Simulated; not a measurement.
# LiCdP, r2SCAN: a self-consistent calculation at fixed positions

Program: an electronic-structure code (development build), plane waves with its own PAW datasets. The cell is a known structure type with other elements put in, then strained and with its atoms displaced. It was generated, and needn't be a real material.

## Input

Lengths are in Å, energies in eV and positions fractional. Keys for the starting density, mixing and convergence are left out.

```yaml
crystal:
  lattice:
    - [0.011585, 3.014116, 3.110724]
    - [2.996793, 0.068891, 3.053418]
    - [3.171027, 3.131045, -0.105343]
  atoms:
    - { symbol: Li, position: [0.755479, 0.764144, 0.70951] }
    - { symbol: Cd, position: [0.238948, 0.22446, 0.3082] }
    - { symbol: P, position: [0.915427, 0.999553, 0.010339] }
kpoints:
  mp_grid: { grid: [5, 5, 5], shift: [0.0, 0.0, 0.0] }
magnetization:
  spin_polarized: false
scf:
  occupations: { method: fermi_dirac }
  lower_state_search: "off"
hamiltonian:
  pseudopotentials: { kind: paw }
  xc: r2scan
basis:
  ecutwfc: 500
```

## Result

- Free energy: -9233.7999 eV per cell, -3077.9333 eV per atom (its zero depends on the PAW datasets)
- Energy extrapolated to zero smearing: -9233.7995 eV per cell
- Valence electrons: 28
- k-points at the start of the run: 63
- Spin: not polarised

Electrons near each atom are the smooth valence density's integral over a sphere (radii in Å: Li 1.40, Cd 1.40, P 1.39). The spheres may overlap, only waves up to 11 Å⁻¹ are summed, and the values aren't ionic charges.

| Atom | Electrons |
|---|---|
| Li 1 | 2.73 |
| Cd 2 | 18.80 |
| P 3 | 4.57 |

Long-wave Fourier components of the smooth valence density, as the integral over the cell of the density times exp(-iG·r), in electrons:

| h k l | d, Å | Re | Im |
|---|---|---|---|
| 0 0 1 | 3.712 | -3.23 | -12.4 |
| 1 1 1 | 3.550 | 4.48 | 13.9 |
| 1 0 0 | 3.526 | 3.26 | -11.5 |
| 0 1 0 | 3.442 | 4.89 | -12.4 |
| 1 1 0 | 3.131 | -13.6 | -1.87 |
| 0 1 1 | 3.071 | -13.3 | 2.36 |
| 1 0 1 | 3.034 | -13.1 | 4.42 |
| 1 0 -1 | 2.251 | 11.6 | 4.35 |
| 1 1 2 | 2.226 | 11.1 | -4.26 |
| 0 1 -1 | 2.193 | 10.9 | 4.70 |
| 2 1 1 | 2.165 | 12.0 | -0.16 |
| 1 2 1 | 2.138 | 11.9 | 0.49 |
| 1 -1 0 | 2.096 | 11.6 | -0.64 |
| 1 1 -1 | 1.925 | 5.59 | -5.82 |

This state isn't known to be the ground state.
